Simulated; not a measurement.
# Cs2Lu2Cd2Se6, r2SCAN: a self-consistent calculation at fixed positions

Program: an electronic-structure code (development build), plane waves with its own PAW datasets. The cell is a known structure type with other elements put in, then strained and with its atoms displaced. It was generated, and needn't be a real material.

## Input

Lengths are in Å, energies in eV and positions fractional. Keys for the starting density, mixing and convergence are left out.

```yaml
crystal:
  lattice:
    - [4.334874, 0.083035, -0.044731]
    - [2.010102, -8.058899, 0.017724]
    - [0.117485, 0.05557, -10.898288]
  atoms:
    - { symbol: Cs, position: [0.752641, 0.514531, 0.254644] }
    - { symbol: Cs, position: [0.252177, 0.506787, 0.753016] }
    - { symbol: Lu, position: [0.958511, 0.016787, 0.503034] }
    - { symbol: Lu, position: [0.002014, 0.990101, 0.997174] }
    - { symbol: Cd, position: [0.449794, 0.079518, 0.245999] }
    - { symbol: Cd, position: [0.54268, 0.915095, 0.750233] }
    - { symbol: Se, position: [0.382164, 0.245178, 0.463528] }
    - { symbol: Se, position: [0.662335, 0.753008, 0.960409] }
    - { symbol: Se, position: [0.622579, 0.752048, 0.548559] }
    - { symbol: Se, position: [0.345773, 0.252825, 0.035359] }
    - { symbol: Se, position: [0.049219, 0.869575, 0.248381] }
    - { symbol: Se, position: [0.926241, 0.131578, 0.749494] }
kpoints:
  mp_grid: { grid: [4, 3, 2], shift: [0.5, 0.5, 0.5] }
magnetization:
  spin_polarized: false
scf:
  occupations: { method: fermi_dirac }
  lower_state_search: "off"
hamiltonian:
  pseudopotentials: { kind: paw }
  xc: r2scan
basis:
  ecutwfc: 500
```

## Result

- Free energy: -90282.2665 eV per cell, -7523.5222 eV per atom (its zero depends on the PAW datasets)
- Energy extrapolated to zero smearing: -90282.2665 eV per cell
- Valence electrons: 204
- k-points at the start of the run: 12
- Spin: not polarised

Electrons near each atom are the smooth valence density's integral over a sphere (radii in Å: Cs 1.40, Lu 1.40, Cd 1.40, Se 1.40). The spheres may overlap, only waves up to 11 Å⁻¹ are summed, and the values aren't ionic charges.

| Atom | Electrons |
|---|---|
| Cs 1 | 6.68 |
| Cs 2 | 6.70 |
| Lu 3 | 22.66 |
| Lu 4 | 22.66 |
| Cd 5 | 18.69 |
| Cd 6 | 18.76 |
| Se 7 | 15.06 |
| Se 8 | 15.09 |
| Se 9 | 15.06 |
| Se 10 | 15.00 |
| Se 11 | 15.07 |
| Se 12 | 15.08 |

Long-wave Fourier components of the smooth valence density, as its integral over the cell times exp(-iG·r), in electrons:

| h k l | d, Å | Re | Im |
|---|---|---|---|
| 0 0 1 | 10.896 | 0.81 | 2.44 |
| 0 1 0 | 8.096 | 85.2 | 0.47 |
| 0 1 -1 | 6.528 | 10.7 | 3.31 |
| 0 1 1 | 6.469 | -10.6 | 4.32 |
| 0 0 2 | 5.448 | 17.6 | -1.90 |
| 0 1 -2 | 4.540 | 4.10 | -2.19 |
| 0 1 2 | 4.500 | 6.05 | -4.56 |
| 1 0 0 | 4.225 | -0.57 | 6.72 |
| 1 1 0 | 4.145 | -8.37 | 5.64 |
| 0 2 0 | 4.048 | 10.9 | -1.89 |
| 1 0 1 | 3.970 | -14.3 | -6.54 |
| 1 0 -1 | 3.910 | 23.8 | -4.43 |
| 1 1 1 | 3.897 | 12.8 | 0.37 |
| 1 1 -1 | 3.852 | -20.0 | -2.44 |

This state isn't known to be the ground state.
